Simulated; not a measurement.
# Li3WBi2, a composed functional: a self-consistent calculation at fixed positions

Program: an electronic-structure code (development build), plane waves with its own PAW datasets. The cell is a known structure type with other elements put in, at an estimated volume. It was generated, and needn't be a real material.

## Input

Lengths are in Å, energies in eV and positions fractional. Keys for the starting density, mixing and convergence are left out.

```yaml
crystal:
  lattice:
    - [2.2634, 3.920322, 0.0]
    - [-2.2634, 3.920322, 0.0]
    - [0.0, 0.0, 7.210471]
  atoms:
    - { symbol: Li, position: [0.3333, 0.3334, 0.641] }
    - { symbol: Li, position: [0.6667, 0.6666, 0.359] }
    - { symbol: Li, position: [0.0, 0.0, 0.5] }
    - { symbol: W, position: [0.0, 0.0, 0.0] }
    - { symbol: Bi, position: [0.3333, 0.3334, 0.25062] }
    - { symbol: Bi, position: [0.6667, 0.6666, 0.74938] }
kpoints:
  mp_grid: { grid: [5, 5, 3], shift: [0.0, 0.0, 0.5] }
magnetization:
  spin_polarized: false
scf:
  occupations: { method: fermi_dirac, width: 0.0313 }
  lower_state_search: "off"
hamiltonian:
  pseudopotentials: { kind: paw }
  xc: { exchange: { b88: 0.56, rpbe: 0.44 }, correlation: pbe }
basis:
  ecutwfc: 420
```

## Result

- Free energy: -35881.1140 eV per cell, -5980.1857 eV per atom (its zero depends on the PAW datasets)
- Energy extrapolated to zero smearing: -35881.0951 eV per cell
- Valence electrons: 53
- k-points at the start of the run: 24
- Spin: not polarised

Electrons near each atom are the smooth valence density's integral over a sphere (radii in Å: Li 1.40, W 1.40, Bi 1.40). The spheres may overlap, only waves up to 11 Å⁻¹ are summed, and the values aren't ionic charges.

| Atom | Electrons |
|---|---|
| Li 1 | 2.82 |
| Li 2 | 2.82 |
| Li 3 | 2.58 |
| W 4 | 11.88 |
| Bi 5 | 12.94 |
| Bi 6 | 12.94 |

Long-wave Fourier components of the smooth valence density, as its integral over the cell times exp(-iG·r), in electrons:

| h k l | d, Å | Re | Im |
|---|---|---|---|
| 0 0 1 | 7.210 | 6.29 | 0.00 |
| 0 1 0 | 3.920 | -0.78 | 0.00 |
| 1 0 0 | 3.920 | -0.77 | 0.00 |
| 1 1 0 | 3.920 | -0.77 | 0.00 |
| 0 0 2 | 3.605 | -9.00 | 0.00 |
| 0 1 1 | 3.444 | -5.33 | 0.00 |
| 0 1 -1 | 3.444 | 20.7 | 0.00 |
| 1 0 1 | 3.444 | -5.34 | 0.00 |
| 1 0 -1 | 3.444 | 20.7 | 0.00 |
| 1 1 1 | 3.444 | 20.7 | 0.00 |
| 1 1 -1 | 3.444 | -5.34 | 0.00 |
| 0 1 2 | 2.654 | 12.2 | 0.00 |
| 0 1 -2 | 2.654 | 17.7 | 0.00 |
| 1 0 2 | 2.654 | 12.2 | 0.00 |

This state isn't known to be the ground state.
